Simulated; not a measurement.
# Er2Sb4Cu2, PBE: a self-consistent calculation at fixed positions

Program: an electronic-structure code (development build), plane waves with its own PAW datasets. The cell is a known structure type with other elements put in, then strained and with its atoms displaced. It was generated, and needn't be a real material.

## Input

Lengths are in Å, energies in eV and positions fractional. Keys for the starting density, mixing and convergence are left out.

```yaml
crystal:
  lattice:
    - [4.269612, 0.042523, 0.050767]
    - [0.042523, 4.089527, -0.022448]
    - [0.128749, -0.056931, 10.558109]
  atoms:
    - { symbol: Er, position: [0.265926, 0.237289, 0.256149] }
    - { symbol: Er, position: [0.754408, 0.752472, 0.777918] }
    - { symbol: Sb, position: [0.716619, 0.272694, 0.981298] }
    - { symbol: Sb, position: [0.255937, 0.760012, 0.009901] }
    - { symbol: Sb, position: [0.740136, 0.736198, 0.329177] }
    - { symbol: Sb, position: [0.264603, 0.274888, 0.659117] }
    - { symbol: Cu, position: [0.742985, 0.253779, 0.506189] }
    - { symbol: Cu, position: [0.240539, 0.744475, 0.514307] }
kpoints:
  mp_grid: { grid: [4, 5, 2], shift: [0.5, 0.5, 0.5] }
magnetization:
  spin_polarized: false
scf:
  occupations: { method: fermi_dirac }
  lower_state_search: "off"
hamiltonian:
  pseudopotentials: { kind: paw }
  xc: pbe
basis:
  ecutwfc: 420
```

## Result

- Free energy: -63364.2145 eV per cell, -7920.5268 eV per atom (its zero depends on the PAW datasets)
- Energy extrapolated to zero smearing: -63363.6628 eV per cell
- Valence electrons: 142
- k-points at the start of the run: 20
- Spin: not polarised

Electrons near each atom are the smooth valence density's integral over a sphere (radii in Å: Er 1.40, Sb 1.40, Cu 1.40). The spheres may overlap, only waves up to 11 Å⁻¹ are summed, and the values aren't ionic charges.

| Atom | Electrons |
|---|---|
| Er 1 | 20.00 |
| Er 2 | 20.04 |
| Sb 3 | 13.24 |
| Sb 4 | 13.19 |
| Sb 5 | 13.21 |
| Sb 6 | 13.32 |
| Cu 7 | 18.45 |
| Cu 8 | 18.49 |

Long-wave Fourier components of the smooth valence density, as its integral over the cell times exp(-iG·r), in electrons:

| h k l | d, Å | Re | Im |
|---|---|---|---|
| 0 0 1 | 10.555 | -20.3 | 2.33 |
| 0 0 2 | 5.278 | 10.2 | 3.96 |
| 1 0 0 | 4.268 | -5.50 | -0.08 |
| 0 1 0 | 4.089 | -2.87 | 0.24 |
| 1 0 1 | 3.990 | -17.9 | 5.70 |
| 1 0 -1 | 3.924 | 14.0 | 2.20 |
| 0 1 -1 | 3.827 | 15.1 | 6.32 |
| 0 1 1 | 3.798 | -12.2 | 2.41 |
| 0 0 3 | 3.518 | 2.48 | 11.9 |
| 1 0 2 | 3.359 | -26.3 | -0.80 |
| 1 0 -2 | 3.280 | 25.4 | -0.36 |
| 0 1 -2 | 3.250 | 13.6 | -0.89 |
| 0 1 2 | 3.215 | -17.4 | 0.21 |
| 1 1 0 | 2.983 | 0.41 | 3.16 |

This state isn't known to be the ground state.
